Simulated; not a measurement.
# S4Ag4Co4, r2SCAN: a self-consistent calculation at fixed positions

Program: an electronic-structure code (development build), plane waves with its own PAW datasets. The cell is a known structure type with other elements put in, at an estimated volume. It was generated, and needn't be a real material.

## Input

Lengths are in Å, energies in eV and positions fractional. Keys for the starting density, mixing and convergence are left out.

```yaml
crystal:
  lattice:
    - [4.03904301, 0.0, 0.0]
    - [0.0, 6.62562307, 0.0]
    - [0.0, 0.0, -7.94875833]
  atoms:
    - { symbol: S, position: [0.0, 0.8, 0.75] }
    - { symbol: S, position: [0.5, 0.3, 0.75] }
    - { symbol: S, position: [0.0, 0.2, 0.25] }
    - { symbol: S, position: [0.5, 0.7, 0.25] }
    - { symbol: Ag, position: [0.0, 0.0, 0.0] }
    - { symbol: Ag, position: [0.5, 0.5, 0.0] }
    - { symbol: Ag, position: [0.0, 0.0, 0.5] }
    - { symbol: Ag, position: [0.5, 0.5, 0.5] }
    - { symbol: Co, position: [0.0, 0.46, 0.75] }
    - { symbol: Co, position: [0.5, 0.96, 0.75] }
    - { symbol: Co, position: [0.0, 0.54, 0.25] }
    - { symbol: Co, position: [0.5, 0.04, 0.25] }
kpoints:
  mp_grid: { grid: [5, 3, 3], shift: [0.0, 0.0, 0.5] }
magnetization:
  spin_polarized: true
scf:
  occupations: { method: fermi_dirac, width: 0.0138 }
hamiltonian:
  pseudopotentials: { kind: paw }
  xc: r2scan
basis:
  ecutwfc: 500
```

## Result

- Free energy: -54564.9366 eV per cell, -4547.0781 eV per atom (its zero depends on the PAW datasets)
- Energy extrapolated to zero smearing: -54564.9360 eV per cell
- Valence electrons: 168
- k-points at the start of the run: 23 (the crystal's symmetry wasn't imposed)
- Spin: collinear
- Total spin moment of the cell: about 0.0 μB

Electrons near each atom are the smooth valence density's integral over a sphere (radii in Å: S 1.32, Ag 1.40, Co 1.39). The spheres may overlap, only waves up to 11 Å⁻¹ are summed, and the values aren't ionic charges. The spin moments are the program's own, from other spheres that don't overlap.

| Atom | Electrons | Spin moment, μB |
|---|---|---|
| S 1 | 5.64 | 0.03 |
| S 2 | 5.64 | -0.03 |
| S 3 | 5.64 | -0.03 |
| S 4 | 5.64 | 0.03 |
| Ag 5 | 18.13 | 0.00 |
| Ag 6 | 18.13 | 0.00 |
| Ag 7 | 18.13 | 0.00 |
| Ag 8 | 18.13 | 0.00 |
| Co 9 | 16.61 | -1.72 |
| Co 10 | 16.61 | 1.72 |
| Co 11 | 16.61 | 1.72 |
| Co 12 | 16.61 | -1.72 |

Long-wave Fourier components of the smooth valence density, as its integral over the cell times exp(-iG·r), in electrons:

| h k l | d, Å | Re | Im |
|---|---|---|---|
| 0 0 2 | 3.974 | -11.9 | 0.00 |
| 1 1 0 | 3.449 | 7.20 | 0.00 |
| 1 -1 0 | 3.449 | 7.20 | 0.00 |
| 0 2 0 | 3.313 | 90.3 | 0.00 |
| 1 1 1 | 3.164 | 1.99 | 0.00 |
| 1 1 -1 | 3.164 | -1.99 | 0.00 |
| 1 -1 1 | 3.164 | -1.99 | 0.00 |
| 1 -1 -1 | 3.164 | 1.99 | 0.00 |
| 0 2 1 | 3.058 | -30.7 | 0.00 |
| 0 2 -1 | 3.058 | 30.7 | 0.00 |
| 1 1 2 | 2.605 | 87.7 | 0.00 |
| 1 1 -2 | 2.605 | 87.7 | 0.00 |
| 1 -1 2 | 2.605 | 87.7 | 0.00 |
| 1 -1 -2 | 2.605 | 87.7 | 0.00 |

This state isn't known to be the ground state.
